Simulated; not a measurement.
# Ir4Ge4Ce2, r2SCAN: a self-consistent calculation at fixed positions

Program: an electronic-structure code (development build), plane waves with its own PAW datasets. The cell is a slab in vacuum. It was generated, and needn't be a real material.

## Input

Lengths are in Å, energies in eV and positions fractional. Keys for the starting density, mixing and convergence are left out.

```yaml
crystal:
  lattice:
    - [5.934674, 0.0, 0.0]
    - [0.218411, 10.088241, 0.0]
    - [0.0, 0.0, 18.6484583]
  atoms:
    - { symbol: Ir, position: [0.644242, 0.999575, 0.53936562] }
    - { symbol: Ir, position: [0.132256, 0.996619, 0.54419825] }
    - { symbol: Ge, position: [0.881255, 0.1468, 0.4608591] }
    - { symbol: Ge, position: [0.379794, 0.870905, 0.46209849] }
    - { symbol: Ce, position: [0.884134, 0.747131, 0.46281074] }
    - { symbol: Ce, position: [0.374827, 0.263149, 0.46181587] }
    - { symbol: Ge, position: [0.622677, 0.49955, 0.54027974] }
    - { symbol: Ge, position: [0.148557, 0.507229, 0.537366] }
    - { symbol: Ir, position: [0.868977, 0.372717, 0.46300422] }
    - { symbol: Ir, position: [0.370919, 0.630618, 0.45580175] }
kpoints:
  mp_grid: { grid: [3, 2, 1], shift: [0.0, 0.0, 0.0] }
magnetization:
  spin_polarized: false
scf:
  occupations: { method: fermi_dirac }
  lower_state_search: standard
hamiltonian:
  pseudopotentials: { kind: paw }
  xc: r2scan
efield:
  axis: 3
  dipole_correction: true
basis:
  ecutwfc: 500
```

## Result

- Free energy: -78180.0110 eV per cell, -7818.0011 eV per atom (its zero depends on the PAW datasets)
- Energy extrapolated to zero smearing: -78179.6852 eV per cell
- Valence electrons: 148
- k-points at the start of the run: 4
- Spin: not polarised

Electrons near each atom are the smooth valence density's integral over a sphere (radii in Å: Ir 1.40, Ge 1.40, Ce 1.40). The spheres may overlap, only waves up to 11 Å⁻¹ are summed, and the values aren't ionic charges.

| Atom | Electrons |
|---|---|
| Ir 1 | 15.79 |
| Ir 2 | 15.77 |
| Ge 3 | 13.15 |
| Ge 4 | 13.10 |
| Ce 5 | 9.20 |
| Ce 6 | 9.22 |
| Ge 7 | 12.96 |
| Ge 8 | 12.99 |
| Ir 9 | 16.05 |
| Ir 10 | 16.00 |

Long-wave Fourier components of the smooth valence density, as the integral over the cell of the density times exp(-iG·r), in electrons:

| h k l | d, Å | Re | Im |
|---|---|---|---|
| 0 0 1 | 18.648 | -141 | -5.05 |
| 0 1 0 | 10.088 | -0.66 | 0.26 |
| 0 0 2 | 9.324 | 122 | 9.07 |
| 0 1 1 | 8.873 | 0.63 | 3.46 |
| 0 1 -1 | 8.873 | 0.70 | -3.75 |
| 0 1 2 | 6.847 | -0.60 | -6.47 |
| 0 1 -2 | 6.847 | -0.84 | 6.14 |
| 0 0 3 | 6.216 | -94.3 | -11.5 |
| 1 0 0 | 5.933 | -0.36 | -0.97 |
| 1 0 1 | 5.654 | 0.08 | 1.08 |
| 1 0 -1 | 5.654 | 0.49 | 0.47 |
| 0 1 3 | 5.292 | 0.53 | 8.07 |
| 0 1 -3 | 5.292 | 1.10 | -6.92 |
| 1 1 0 | 5.163 | 19.0 | -13.9 |

This state isn't known to be the ground state. Spin polarisation was switched off, and a magnetic state may lie much lower.
